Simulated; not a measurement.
# ZrO2, r2SCAN: a self-consistent calculation at fixed positions

Program: an electronic-structure code (development build), plane waves with its own PAW datasets. The cell matches entry 1538970 of the Crystallography Open Database, at 1.038 times its volume per atom.

## Input

Lengths are in Å, energies in eV and positions fractional. Keys for the starting density, mixing and convergence are left out.

```yaml
crystal:
  lattice:
    - [0.0, 2.56432011, 2.56432011]
    - [2.56432011, 0.0, 2.56432011]
    - [2.56432011, 2.56432011, 0.0]
  atoms:
    - { symbol: Zr, position: [0.0, 0.0, 0.0] }
    - { symbol: O, position: [0.25, 0.25, 0.25] }
    - { symbol: O, position: [0.75, 0.75, 0.75] }
kpoints:
  mp_grid: { grid: [6, 6, 6], shift: [0.0, 0.0, 0.0] }
magnetization:
  spin_polarized: false
scf:
  occupations: { method: fermi_dirac, width: 0.0279 }
  lower_state_search: "off"
hamiltonian:
  pseudopotentials: { kind: paw }
  xc: r2scan
basis:
  ecutwfc: 500
```

## Result

- Free energy: -5338.0455 eV per cell, -1779.3485 eV per atom (its zero depends on the PAW datasets)
- Energy extrapolated to zero smearing: -5338.0455 eV per cell
- Valence electrons: 24
- k-points at the start of the run: 16
- Spin: not polarised

Electrons near each atom are the smooth valence density's integral over a sphere (radii in Å: Zr 1.40, O 0.95). The spheres may overlap, only waves up to 11 Å⁻¹ are summed, and the values aren't ionic charges.

| Atom | Electrons |
|---|---|
| Zr 1 | 10.04 |
| O 2 | 5.82 |
| O 3 | 5.82 |

Long-wave Fourier components of the smooth valence density, as its integral over the cell times exp(-iG·r), in electrons:

| h k l | d, Å | Re | Im |
|---|---|---|---|
| 0 0 1 | 2.961 | 5.74 | 0.00 |
| 0 1 0 | 2.961 | 5.74 | 0.00 |
| 1 0 0 | 2.961 | 5.74 | 0.00 |
| 1 1 1 | 2.961 | 5.74 | 0.00 |
| 0 1 1 | 2.564 | -3.39 | 0.00 |
| 1 0 1 | 2.564 | -3.39 | 0.00 |
| 1 1 0 | 2.564 | -3.39 | 0.00 |
| 0 1 -1 | 1.813 | 7.84 | 0.00 |
| 1 0 -1 | 1.813 | 7.84 | 0.00 |
| 1 1 2 | 1.813 | 7.84 | 0.00 |
| 1 2 1 | 1.813 | 7.84 | 0.00 |
| 1 -1 0 | 1.813 | 7.84 | 0.00 |
| 2 1 1 | 1.813 | 7.84 | 0.00 |
| 0 1 2 | 1.546 | 1.58 | 0.00 |

This state isn't known to be the ground state.
